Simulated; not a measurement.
# Ba4Ge2Ga2N2, PBE: a self-consistent calculation at fixed positions

Program: an electronic-structure code (development build), plane waves with its own PAW datasets. The cell is strained, with displaced atoms. It was generated, and needn't be a real material.

## Input

Lengths are in Å, energies in eV and positions fractional. Keys for the starting density, mixing and convergence are left out.

```yaml
crystal:
  lattice:
    - [7.132901, -0.11872, 0.029529]
    - [-0.068949, 3.99891, -0.037806]
    - [-2.928203, -0.029811, 8.726215]
  atoms:
    - { symbol: Ba, position: [0.796712, 0.2838, 0.032432] }
    - { symbol: Ba, position: [0.23195, 0.746578, 0.969404] }
    - { symbol: Ba, position: [0.829003, 0.287811, 0.62497] }
    - { symbol: Ba, position: [0.1527, 0.748754, 0.376402] }
    - { symbol: Ge, position: [0.329514, 0.25807, 0.707098] }
    - { symbol: Ge, position: [0.656715, 0.744151, 0.316573] }
    - { symbol: Ga, position: [0.449071, 0.209025, 0.227301] }
    - { symbol: Ga, position: [0.561449, 0.765757, 0.769955] }
    - { symbol: "N", position: [0.186136, 0.246086, 0.170401] }
    - { symbol: "N", position: [0.814329, 0.729919, 0.821785] }
kpoints:
  mp_grid: { grid: [3, 5, 2], shift: [0.0, 0.5, 0.0] }
magnetization:
  spin_polarized: false
scf:
  occupations: { method: methfessel_paxton, width: 0.1432 }
  lower_state_search: "off"
hamiltonian:
  pseudopotentials: { kind: paw }
  xc: pbe
basis:
  ecutwfc: 420
```

## Result

- Free energy: -40726.8020 eV per cell, -4072.6802 eV per atom (its zero depends on the PAW datasets)
- Energy extrapolated to zero smearing: -40726.8030 eV per cell
- Valence electrons: 104
- k-points at the start of the run: 16
- Spin: not polarised

Electrons near each atom are the smooth valence density's integral over a sphere (radii in Å: Ba 1.40, Ge 1.40, Ga 1.40, N 1.02). The spheres may overlap, only waves up to 11 Å⁻¹ are summed, and the values aren't ionic charges.

| Atom | Electrons |
|---|---|
| Ba 1 | 7.48 |
| Ba 2 | 7.44 |
| Ba 3 | 7.43 |
| Ba 4 | 7.39 |
| Ge 5 | 12.95 |
| Ge 6 | 13.00 |
| Ga 7 | 12.65 |
| Ga 8 | 12.78 |
| N 9 | 4.84 |
| N 10 | 4.92 |

Long-wave Fourier components of the smooth valence density, as its integral over the cell times exp(-iG·r), in electrons:

| h k l | d, Å | Re | Im |
|---|---|---|---|
| 0 0 1 | 8.737 | 3.44 | 0.77 |
| 1 0 0 | 6.768 | -20.8 | 0.33 |
| 1 0 -1 | 6.416 | 2.02 | -2.20 |
| 1 0 1 | 4.684 | 0.42 | -1.73 |
| 0 0 2 | 4.369 | -32.8 | 1.92 |
| 1 0 -2 | 4.346 | 35.4 | 2.41 |
| 0 1 0 | 3.997 | -0.20 | 0.50 |
| 0 1 -1 | 3.660 | 1.87 | 0.98 |
| 0 1 1 | 3.610 | -1.23 | -4.64 |
| 2 0 -1 | 3.554 | 12.7 | 6.58 |
| 1 -1 0 | 3.500 | 12.3 | -1.42 |
| 1 -1 -1 | 3.427 | 3.19 | -2.98 |
| 1 1 0 | 3.386 | -19.8 | -3.45 |
| 2 0 0 | 3.384 | -11.7 | -0.81 |

This state isn't known to be the ground state.
